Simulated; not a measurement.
# S14C, PBE: a self-consistent calculation at fixed positions

Program: an electronic-structure code (development build), plane waves with its own PAW datasets. The cell is a slab in vacuum. It was generated, and needn't be a real material.

## Input

Lengths are in Å, energies in eV and positions fractional. Keys for the starting density, mixing and convergence are left out.

```yaml
crystal:
  lattice:
    - [7.393162, 0.0, 0.0]
    - [0.788278, 7.156563, 0.0]
    - [0.0, 0.0, 14.150234]
  atoms:
    - { symbol: S, position: [0.016992, 0.685224, 0.10705] }
    - { symbol: S, position: [0.436555, 0.252973, 0.456189] }
    - { symbol: S, position: [0.777026, 0.966424, 0.303795] }
    - { symbol: S, position: [0.098097, 0.272072, 0.295768] }
    - { symbol: S, position: [0.812402, 0.639203, 0.455827] }
    - { symbol: S, position: [0.340789, 0.99305, 0.111947] }
    - { symbol: S, position: [0.785887, 0.818949, 0.076518] }
    - { symbol: S, position: [0.169445, 0.211377, 0.068828] }
    - { symbol: S, position: [0.877228, 0.188638, 0.37614] }
    - { symbol: S, position: [0.321322, 0.124506, 0.346665] }
    - { symbol: S, position: [0.240799, 0.759567, 0.04609] }
    - { symbol: S, position: [0.949234, 0.727234, 0.336467] }
    - { symbol: C, position: [0.564352, 0.480233, 0.205509] }
    - { symbol: S, position: [0.688214, 0.352906, 0.144328] }
    - { symbol: S, position: [0.448318, 0.607313, 0.273253] }
kpoints:
  mp_grid: { grid: [3, 3, 1], shift: [0.5, 0.5, 0.0] }
magnetization:
  spin_polarized: false
scf:
  occupations: { method: fermi_dirac, width: 0.0119 }
  lower_state_search: "off"
hamiltonian:
  pseudopotentials: { kind: paw }
  xc: pbe
basis:
  ecutwfc: 420
```

## Result

- Free energy: -12874.0162 eV per cell, -858.2677 eV per atom (its zero depends on the PAW datasets)
- Energy extrapolated to zero smearing: -12874.0080 eV per cell
- Valence electrons: 88
- k-points at the start of the run: 5
- Spin: not polarised

Electrons near each atom are the smooth valence density's integral over a sphere (radii in Å: S 1.32, C 1.06). The spheres may overlap, only waves up to 11 Å⁻¹ are summed, and the values aren't ionic charges.

| Atom | Electrons |
|---|---|
| S 1 | 5.72 |
| S 2 | 5.20 |
| S 3 | 5.42 |
| S 4 | 5.51 |
| S 5 | 5.13 |
| S 6 | 5.44 |
| S 7 | 5.39 |
| S 8 | 5.26 |
| S 9 | 5.34 |
| S 10 | 5.54 |
| S 11 | 5.53 |
| S 12 | 5.37 |
| C 13 | 4.49 |
| S 14 | 5.82 |
| S 15 | 5.76 |

Long-wave Fourier components of the smooth valence density, as its integral over the cell times exp(-iG·r), in electrons:

| h k l | d, Å | Re | Im |
|---|---|---|---|
| 0 0 1 | 14.150 | 3.49 | -55.7 |
| 1 0 0 | 7.349 | 4.77 | 0.51 |
| 0 1 0 | 7.157 | 1.83 | -0.14 |
| 0 0 2 | 7.075 | -0.14 | -0.54 |
| 1 0 1 | 6.522 | 3.47 | -11.0 |
| 1 0 -1 | 6.522 | -0.76 | -6.31 |
| 0 1 1 | 6.386 | 0.07 | 9.37 |
| 0 1 -1 | 6.386 | 4.00 | 10.3 |
| 1 1 0 | 5.433 | -5.72 | 1.32 |
| 1 0 2 | 5.097 | -1.21 | 0.01 |
| 1 0 -2 | 5.097 | 6.98 | -7.32 |
| 1 1 1 | 5.072 | 5.18 | -3.46 |
| 1 1 -1 | 5.072 | 5.93 | -4.24 |
| 0 1 2 | 5.031 | 10.5 | 6.72 |

This state isn't known to be the ground state.
